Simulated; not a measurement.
# CoCl2, r2SCANh: a self-consistent calculation at fixed positions

Program: an electronic-structure code (development build), plane waves with its own PAW datasets. The cell matches entry 9009126 of the Crystallography Open Database, at 0.997 times its volume per atom.

## Input

Lengths are in Å, energies in eV and positions fractional. Keys for the starting density, mixing and convergence are left out.

```yaml
crystal:
  lattice:
    - [1.76990157, 1.02184848, 5.80311971]
    - [-1.76990157, 1.02184848, 5.80311971]
    - [0.0, -2.04370694, 5.80311971]
  atoms:
    - { symbol: Co, position: [0.0, 0.0, 0.0], spin: 3.0 }
    - { symbol: Cl, position: [0.25, 0.25, 0.25] }
    - { symbol: Cl, position: [0.75, 0.75, 0.75] }
kpoints:
  mp_grid: { grid: [4, 4, 4], shift: [0, 0, 0] }
magnetization:
  spin_polarized: true
scf:
  occupations: { method: fermi_dirac, width: 0.0429 }
hamiltonian:
  pseudopotentials: { kind: paw }
  xc: r2scanh
basis:
  ecutwfc: 500
```

## Result

The hybrid ran on the mesh above. Its free energy and density were then corrected to a 6×6×6 mesh, by adding the change that an r2SCAN run showed between the two meshes.

- Free energy: -7300.8585 eV per cell, -2433.6195 eV per atom (its zero depends on the PAW datasets)
- Valence electrons: 31
- k-points at the start of the run: 13
- Spin: collinear
- Total spin moment of the cell: about 3.0 μB

Electrons near each atom are the smooth valence density's integral over a sphere (radii in Å: Co 1.39, Cl 1.28). The spheres may overlap, only waves up to 11 Å⁻¹ are summed, and the values aren't ionic charges. The spin moments are the program's own, from other spheres that don't overlap.

| Atom | Electrons | Spin moment, μB |
|---|---|---|
| Co 1 | 15.95 | 2.69 |
| Cl 2 | 6.26 | 0.12 |
| Cl 3 | 6.26 | 0.12 |

Long-wave Fourier components of the smooth valence density, as its integral over the cell times exp(-iG·r), in electrons:

| h k l | d, Å | Re | Im |
|---|---|---|---|
| 1 1 1 | 5.803 | 15.3 | 0.00 |
| 0 1 0 | 3.019 | 12.4 | 0.00 |
| 1 0 0 | 3.019 | 12.4 | 0.00 |
| 0 0 1 | 3.019 | 12.4 | 0.00 |
| 2 2 2 | 2.902 | 5.58 | 0.00 |
| 0 1 1 | 2.892 | 5.53 | 0.00 |
| 1 0 1 | 2.892 | 5.53 | 0.00 |
| 1 1 0 | 2.892 | 5.53 | 0.00 |
| 1 2 1 | 2.506 | 16.4 | 0.00 |
| 1 1 2 | 2.506 | 16.4 | 0.00 |
| 2 1 1 | 2.506 | 16.4 | 0.00 |
| 1 2 2 | 2.301 | 10.6 | 0.00 |
| 2 2 1 | 2.301 | 10.6 | 0.00 |
| 2 1 2 | 2.301 | 10.6 | 0.00 |

This state isn't known to be the ground state.
